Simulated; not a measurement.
# Si2Tb, r2SCAN +U: a self-consistent calculation at fixed positions

Program: an electronic-structure code (development build), plane waves with its own PAW datasets. The cell matches entry 4344492 of the Crystallography Open Database, at 1.021 times its volume per atom.

## Input

Lengths are in Å, energies in eV and positions fractional. Keys for the starting density, mixing and convergence are left out.

```yaml
crystal:
  lattice:
    - [3.86700774, 0.0, 0.0]
    - [-1.93350387, 3.3489294, 0.0]
    - [0.0, 0.0, 4.16911772]
  atoms:
    - { symbol: Si, position: [0.3333, 0.6667, 0.5] }
    - { symbol: Si, position: [0.6666, 0.3333, 0.5] }
    - { symbol: Tb, position: [0.0, 0.0, 0.0] }
kpoints:
  mp_grid: { grid: [5, 5, 4], shift: [0.0, 0.0, 0.5] }
magnetization:
  spin_polarized: false
scf:
  occupations: { method: gaussian, width: 0.0931 }
hamiltonian:
  pseudopotentials: { kind: paw }
  xc: r2scan
  hubbard:
    projectors: all-electron-ortho-atomic
    sites: [{ species: Tb, l: f, u_eff: 4.12 }]
basis:
  ecutwfc: 500
```

## Result

- Free energy: -11230.4431 eV per cell, -3743.4810 eV per atom (its zero depends on the PAW datasets)
- Energy extrapolated to zero smearing: -11230.4400 eV per cell
- Valence electrons: 27
- k-points at the start of the run: 50 (the crystal's symmetry wasn't imposed)
- Spin: not polarised

Electrons near each atom are the smooth valence density's integral over a sphere (radii in Å: Si 1.40, Tb 1.40). The spheres may overlap, only waves up to 11 Å⁻¹ are summed, and the values aren't ionic charges.

| Atom | Electrons |
|---|---|
| Si 1 | 3.91 |
| Si 2 | 3.91 |
| Tb 3 | 16.83 |

Eigenvalues of the Hubbard occupation matrices (for one spin):

- Tb 3 4f: 0.03 0.03 0.04 1.00 1.00 1.00 1.00

Long-wave Fourier components of the smooth valence density, as its integral over the cell times exp(-iG·r), in electrons:

| h k l | d, Å | Re | Im |
|---|---|---|---|
| 0 0 1 | 4.169 | 10.0 | 0.00 |
| 0 1 0 | 3.349 | 11.0 | 0.00 |
| 1 0 0 | 3.349 | 11.0 | 0.00 |
| 1 -1 0 | 3.349 | 11.0 | 0.00 |
| 0 1 1 | 2.611 | 10.9 | 0.00 |
| 0 1 -1 | 2.611 | 10.9 | 0.00 |
| 1 0 1 | 2.611 | 10.9 | 0.00 |
| 1 0 -1 | 2.611 | 10.9 | 0.00 |
| 1 -1 1 | 2.611 | 10.9 | 0.00 |
| 1 -1 -1 | 2.611 | 10.9 | 0.00 |
| 0 0 2 | 2.085 | 8.15 | 0.00 |
| 1 1 0 | 1.933 | 7.16 | 0.00 |
| 1 -2 0 | 1.933 | 7.16 | 0.00 |
| 2 -1 0 | 1.933 | 7.16 | 0.00 |

This state isn't known to be the ground state.
